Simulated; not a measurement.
# Te4Sc4, PBE: a self-consistent calculation at fixed positions

Program: an electronic-structure code (development build), plane waves with its own PAW datasets. The cell is strained, with displaced atoms. It was generated, and needn't be a real material.

## Input

Lengths are in Å, energies in eV and positions fractional. Keys for the starting density, mixing and convergence are left out.

```yaml
crystal:
  lattice:
    - [4.063317, -0.002162, 0.001298]
    - [-2.03353, 3.53114, 0.001257]
    - [0.004309, 0.007307, 13.497423]
  atoms:
    - { symbol: Te, position: [0.357669, 0.676496, 0.245738] }
    - { symbol: Te, position: [0.66968, 0.335956, 0.746267] }
    - { symbol: Te, position: [0.984167, 0.98406, 0.000201] }
    - { symbol: Te, position: [0.990523, 0.98137, 0.500564] }
    - { symbol: Sc, position: [0.335396, 0.671558, 0.619848] }
    - { symbol: Sc, position: [0.683285, 0.330278, 0.120554] }
    - { symbol: Sc, position: [0.352008, 0.675773, 0.878966] }
    - { symbol: Sc, position: [0.640005, 0.321711, 0.377489] }
kpoints:
  mp_grid: { grid: [5, 5, 2], shift: [0.5, 0.5, 0.5] }
magnetization:
  spin_polarized: false
scf:
  occupations: { method: cold, width: 0.1969 }
  lower_state_search: "off"
hamiltonian:
  pseudopotentials: { kind: paw }
  xc: pbe
basis:
  ecutwfc: 420
```

## Result

- Free energy: -36472.0901 eV per cell, -4559.0113 eV per atom (its zero depends on the PAW datasets)
- Energy extrapolated to zero smearing: -36472.0871 eV per cell
- Valence electrons: 108
- k-points at the start of the run: 25
- Spin: not polarised

Electrons near each atom are the smooth valence density's integral over a sphere (radii in Å: Te 1.40, Sc 1.40). The spheres may overlap, only waves up to 11 Å⁻¹ are summed, and the values aren't ionic charges.

| Atom | Electrons |
|---|---|
| Te 1 | 14.31 |
| Te 2 | 14.30 |
| Te 3 | 14.37 |
| Te 4 | 14.36 |
| Sc 5 | 9.64 |
| Sc 6 | 9.64 |
| Sc 7 | 9.59 |
| Sc 8 | 9.59 |

Long-wave Fourier components of the smooth valence density, as its integral over the cell times exp(-iG·r), in electrons:

| h k l | d, Å | Re | Im |
|---|---|---|---|
| 0 0 1 | 13.497 | 0.09 | -0.07 |
| 0 0 2 | 6.749 | 1.93 | -1.55 |
| 0 0 3 | 4.499 | -0.03 | 0.30 |
| 0 1 0 | 3.530 | -2.18 | 2.73 |
| 1 -1 0 | 3.523 | -2.67 | 0.16 |
| 1 0 0 | 3.520 | -5.99 | 2.90 |
| 0 1 1 | 3.416 | 1.07 | -0.30 |
| 0 1 -1 | 3.414 | -1.29 | 1.05 |
| 1 -1 1 | 3.409 | 1.22 | 1.19 |
| 1 -1 -1 | 3.409 | -2.42 | 2.28 |
| 1 0 1 | 3.407 | -0.53 | 2.35 |
| 1 0 -1 | 3.405 | 1.79 | -0.13 |
| 0 0 4 | 3.374 | 13.9 | 1.35 |
| 0 1 2 | 3.129 | 28.3 | 2.77 |

This state isn't known to be the ground state.
